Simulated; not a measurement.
# NaI, PBE0: a self-consistent calculation at fixed positions

Program: an electronic-structure code (development build), plane waves with its own PAW datasets. The cell matches entry 9008681 of the Crystallography Open Database, at 1.027 times its volume per atom.

## Input

Lengths are in Å, energies in eV and positions fractional. Keys for the starting density, mixing and convergence are left out.

```yaml
crystal:
  lattice:
    - [0.0, 3.265373, 3.265373]
    - [3.265373, 0.0, 3.265373]
    - [3.265373, 3.265373, 0.0]
  atoms:
    - { symbol: Na, position: [0.0, 0.0, 0.0] }
    - { symbol: I, position: [0.5, 0.5, 0.5] }
kpoints:
  mp_grid: { grid: [3, 3, 3], shift: [0, 0, 0] }
magnetization:
  spin_polarized: false
scf:
  occupations: { method: fermi_dirac }
hamiltonian:
  pseudopotentials: { kind: paw }
  xc: pbe0
basis:
  ecutwfc: 420
```

## Result

The hybrid ran on the mesh above. Its free energy and density were then corrected to a 5×5×5 mesh, by adding the change that a PBE run showed between the two meshes.

- Free energy: -9006.1496 eV per cell, -4503.0748 eV per atom (its zero depends on the PAW datasets)
- Valence electrons: 26
- k-points at the start of the run: 4
- Spin: not polarised

Electrons near each atom are the smooth valence density's integral over a sphere (radii in Å: Na 1.40, I 1.40). The spheres may overlap, only waves up to 11 Å⁻¹ are summed, and the values aren't ionic charges.

| Atom | Electrons |
|---|---|
| Na 1 | 8.16 |
| I 2 | 15.17 |

Long-wave Fourier components of the smooth valence density, as its integral over the cell times exp(-iG·r), in electrons:

| h k l | d, Å | Re | Im |
|---|---|---|---|
| 0 0 1 | 3.771 | -4.88 | 0.00 |
| 0 1 0 | 3.771 | -4.88 | 0.00 |
| 1 0 0 | 3.771 | -4.88 | 0.00 |
| 1 1 1 | 3.771 | -4.88 | 0.00 |
| 0 1 1 | 3.265 | 17.7 | 0.00 |
| 1 0 1 | 3.265 | 17.7 | 0.00 |
| 1 1 0 | 3.265 | 17.7 | 0.00 |
| 0 1 -1 | 2.309 | 13.6 | 0.00 |
| 1 0 -1 | 2.309 | 13.6 | 0.00 |
| 1 1 2 | 2.309 | 13.6 | 0.00 |
| 1 -1 0 | 2.309 | 13.6 | 0.00 |
| 1 2 1 | 2.309 | 13.6 | 0.00 |
| 2 1 1 | 2.309 | 13.6 | 0.00 |
| 0 1 2 | 1.969 | -1.01 | 0.00 |

This state isn't known to be the ground state.
